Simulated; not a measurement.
# Be3F6, a composed functional: a self-consistent calculation at fixed positions

Program: an electronic-structure code (development build), plane waves with its own PAW datasets. The cell is a slab in vacuum. It was generated, and needn't be a real material.

## Input

Lengths are in Å, energies in eV and positions fractional. Keys for the starting density, mixing and convergence are left out.

```yaml
crystal:
  lattice:
    - [4.707853, 0.0, 0.0]
    - [-0.002722, -5.206576, 0.0]
    - [0.0, 0.0, 20.44075736]
  atoms:
    - { symbol: Be, position: [0.145822, 0.319265, 0.53352144] }
    - { symbol: Be, position: [0.945867, 0.674887, 0.42219225] }
    - { symbol: Be, position: [0.44948, 0.00195, 0.44427874] }
    - { symbol: F, position: [0.946854, 0.20623, 0.58416414] }
    - { symbol: F, position: [0.33435, 0.551746, 0.54884386] }
    - { symbol: F, position: [0.736742, 0.908677, 0.44692489] }
    - { symbol: F, position: [0.183506, 0.797469, 0.41583586] }
    - { symbol: F, position: [0.959105, 0.440322, 0.47341757] }
    - { symbol: F, position: [0.312939, 0.142428, 0.50013843] }
kpoints:
  mp_grid: { grid: [4, 4, 1], shift: [0.0, 0.0, 0.0] }
magnetization:
  spin_polarized: false
scf:
  occupations: { method: fermi_dirac }
  lower_state_search: "off"
hamiltonian:
  pseudopotentials: { kind: paw }
  xc: { exchange: rpbe, correlation: pbe }
efield:
  axis: 3
  dipole_correction: true
basis:
  ecutwfc: 420
```

## Result

- Free energy: -5148.7857 eV per cell, -572.0873 eV per atom (its zero depends on the PAW datasets)
- Energy extrapolated to zero smearing: -5148.7270 eV per cell
- Valence electrons: 48
- k-points at the start of the run: 10
- Spin: not polarised

Electrons near each atom are the smooth valence density's integral over a sphere (radii in Å: Be 1.31, F 0.96). The spheres may overlap, only waves up to 11 Å⁻¹ are summed, and the values aren't ionic charges.

| Atom | Electrons |
|---|---|
| Be 1 | 6.68 |
| Be 2 | 5.59 |
| Be 3 | 4.67 |
| F 4 | 6.68 |
| F 5 | 6.71 |
| F 6 | 6.82 |
| F 7 | 6.88 |
| F 8 | 6.78 |
| F 9 | 6.88 |

Long-wave Fourier components of the smooth valence density, as its integral over the cell times exp(-iG·r), in electrons:

| h k l | d, Å | Re | Im |
|---|---|---|---|
| 0 0 1 | 20.441 | -44.5 | -2.18 |
| 0 0 2 | 10.220 | 35.0 | 3.85 |
| 0 0 3 | 6.814 | -22.1 | -4.84 |
| 0 1 0 | 5.207 | 0.91 | -1.96 |
| 0 0 4 | 5.110 | 9.16 | 5.19 |
| 0 1 1 | 5.045 | 6.55 | -0.64 |
| 0 1 -1 | 5.045 | -7.51 | 5.22 |
| 1 0 0 | 4.708 | 9.31 | -7.99 |
| 0 1 2 | 4.639 | -12.6 | 2.21 |
| 0 1 -2 | 4.639 | 11.2 | -8.54 |
| 1 0 1 | 4.588 | -7.89 | 7.40 |
| 1 0 -1 | 4.588 | -8.27 | 7.65 |
| 1 0 2 | 4.276 | 3.80 | -5.73 |
| 1 0 -2 | 4.276 | 5.85 | -6.86 |

This state isn't known to be the ground state.
